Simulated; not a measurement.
# EuCoH4Si2, PBE: a self-consistent calculation at fixed positions

Program: an electronic-structure code (development build), plane waves with its own PAW datasets. The cell is a known structure type with other elements put in, then strained and with its atoms displaced. It was generated, and needn't be a real material.

## Input

Lengths are in Å, energies in eV and positions fractional. Keys for the starting density, mixing and convergence are left out.

```yaml
crystal:
  lattice:
    - [3.699118, 0.016094, 0.00424]
    - [0.016094, 3.672619, 0.030956]
    - [0.008416, 0.061445, 7.316805]
  atoms:
    - { symbol: Eu, position: [0.96568, 0.006753, 0.500061] }
    - { symbol: Co, position: [0.062842, 0.977181, 0.022125] }
    - { symbol: H, position: [0.006197, 0.430864, 0.173257] }
    - { symbol: H, position: [0.518691, 0.963745, 0.177062] }
    - { symbol: H, position: [0.050135, 0.512727, 0.839416] }
    - { symbol: H, position: [0.494188, 0.058913, 0.853385] }
    - { symbol: Si, position: [0.528695, 0.568861, 0.365131] }
    - { symbol: Si, position: [0.500761, 0.441728, 0.631407] }
kpoints:
  mp_grid: { grid: [5, 5, 3], shift: [0.5, 0.5, 0.5] }
magnetization:
  spin_polarized: true
scf:
  occupations: { method: fermi_dirac }
hamiltonian:
  pseudopotentials: { kind: paw }
  xc: pbe
basis:
  ecutwfc: 420
```

## Result

- Free energy: -15220.6669 eV per cell, -1902.5834 eV per atom (its zero depends on the PAW datasets)
- Energy extrapolated to zero smearing: -15220.5821 eV per cell
- Valence electrons: 46
- k-points at the start of the run: 38
- Spin: collinear
- Total spin moment of the cell: about -5.1 μB

Electrons near each atom are the smooth valence density's integral over a sphere (radii in Å: Eu 1.40, Co 1.39, H 0.66, Si 1.40). The spheres may overlap, only waves up to 11 Å⁻¹ are summed, and the values aren't ionic charges. The spin moments are the program's own, from other spheres that don't overlap.

| Atom | Electrons | Spin moment, μB |
|---|---|---|
| Eu 1 | 15.20 | -6.36 |
| Co 2 | 15.96 | 1.65 |
| H 3 | 0.54 | -0.02 |
| H 4 | 0.55 | -0.02 |
| H 5 | 0.52 | -0.02 |
| H 6 | 0.54 | -0.03 |
| Si 7 | 3.73 | 0.01 |
| Si 8 | 3.70 | 0.01 |

Long-wave Fourier components of the smooth valence density, as its integral over the cell times exp(-iG·r), in electrons:

| h k l | d, Å | Re | Im |
|---|---|---|---|
| 0 0 1 | 7.316 | -1.77 | -2.38 |
| 1 0 0 | 3.699 | 20.3 | -2.71 |
| 0 1 0 | 3.672 | 21.7 | 1.19 |
| 0 0 2 | 3.658 | 23.1 | -3.57 |
| 0 1 1 | 3.304 | 5.19 | 0.11 |
| 1 0 1 | 3.304 | 3.30 | -9.28 |
| 1 0 -1 | 3.298 | 3.85 | -5.88 |
| 0 1 -1 | 3.260 | 3.12 | 3.95 |
| 1 1 0 | 2.618 | 18.4 | -1.56 |
| 0 1 2 | 2.614 | 19.3 | -1.85 |
| 1 0 2 | 2.604 | 17.1 | -5.44 |
| 1 0 -2 | 2.598 | 19.4 | 0.60 |
| 1 -1 0 | 2.595 | 17.0 | -3.58 |
| 0 1 -2 | 2.570 | 19.2 | 4.43 |

This state isn't known to be the ground state.
